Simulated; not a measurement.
# H8Rh2Mg4, a composed functional: a self-consistent calculation at fixed positions

Program: an electronic-structure code (development build), plane waves with its own PAW datasets. The cell is a known structure type with other elements put in, then strained and with its atoms displaced. It was generated, and needn't be a real material.

## Input

Lengths are in Å, energies in eV and positions fractional. Keys for the starting density, mixing and convergence are left out.

```yaml
crystal:
  lattice:
    - [3.394353, 3.394996, -0.026035]
    - [3.316995, -3.316624, -0.016507]
    - [0.427479, 0.014282, -6.748924]
  atoms:
    - { symbol: H, position: [0.260949, 0.276664, 0.51424] }
    - { symbol: H, position: [0.729101, 0.727628, 0.493226] }
    - { symbol: Rh, position: [0.989386, 0.998088, 0.996708] }
    - { symbol: H, position: [0.24128, 0.259284, 0.878791] }
    - { symbol: H, position: [0.762074, 0.764915, 0.116221] }
    - { symbol: H, position: [0.422921, 0.412372, 0.280977] }
    - { symbol: H, position: [0.57734, 0.586123, 0.708864] }
    - { symbol: H, position: [0.213254, 0.774089, 0.006778] }
    - { symbol: H, position: [0.770319, 0.230751, 0.997892] }
    - { symbol: Rh, position: [0.501625, 0.496861, 0.500471] }
    - { symbol: Mg, position: [0.573062, 0.021247, 0.755946] }
    - { symbol: Mg, position: [0.978301, 0.4265, 0.242517] }
    - { symbol: Mg, position: [0.447526, 0.966938, 0.246878] }
    - { symbol: Mg, position: [0.016796, 0.573937, 0.748965] }
kpoints:
  mp_grid: { grid: [4, 4, 3], shift: [0.0, 0.5, 0.5] }
magnetization:
  spin_polarized: false
scf:
  occupations: { method: fermi_dirac, width: 0.0563 }
  lower_state_search: "off"
hamiltonian:
  pseudopotentials: { kind: paw }
  xc:
    exchange: { pbe: { weight: 1.0, kappa: 1.286, mu: 0.1306 } }
    correlation: { pbe: { weight: 1.0, beta: 0.0587 } }
basis:
  ecutwfc: 420
```

## Result

- Free energy: -20460.5126 eV per cell, -1461.4652 eV per atom (its zero depends on the PAW datasets)
- Energy extrapolated to zero smearing: -20460.5067 eV per cell
- Valence electrons: 82
- k-points at the start of the run: 24
- Spin: not polarised

Electrons near each atom are the smooth valence density's integral over a sphere (radii in Å: H 0.66, Rh 1.40, Mg 1.40). The spheres may overlap, only waves up to 11 Å⁻¹ are summed, and the values aren't ionic charges.

| Atom | Electrons |
|---|---|
| H 1 | 0.73 |
| H 2 | 0.74 |
| Rh 3 | 16.89 |
| H 4 | 0.63 |
| H 5 | 0.68 |
| H 6 | 0.70 |
| H 7 | 0.75 |
| H 8 | 0.77 |
| H 9 | 0.76 |
| Rh 10 | 16.99 |
| Mg 11 | 8.93 |
| Mg 12 | 8.90 |
| Mg 13 | 8.90 |
| Mg 14 | 8.92 |

Long-wave Fourier components of the smooth valence density, as its integral over the cell times exp(-iG·r), in electrons:

| h k l | d, Å | Re | Im |
|---|---|---|---|
| 0 0 1 | 6.746 | 1.78 | 0.41 |
| 1 0 0 | 4.795 | -0.03 | 2.36 |
| 0 1 0 | 4.686 | 0.12 | 0.51 |
| 1 0 1 | 4.007 | 23.1 | 1.57 |
| 0 1 1 | 3.936 | 22.8 | 0.44 |
| 1 0 -1 | 3.816 | 29.7 | 0.22 |
| 0 1 -1 | 3.767 | 30.0 | -0.04 |
| 0 0 2 | 3.373 | -4.48 | -0.29 |
| 1 -1 0 | 3.355 | -1.94 | 1.60 |
| 1 1 0 | 3.347 | -2.06 | 1.39 |
| 1 1 1 | 3.085 | -13.5 | 1.13 |
| 1 -1 1 | 3.007 | -1.11 | 1.72 |
| 1 -1 -1 | 3.001 | -4.04 | 0.32 |
| 1 1 -1 | 2.919 | 14.9 | 0.56 |

This state isn't known to be the ground state.
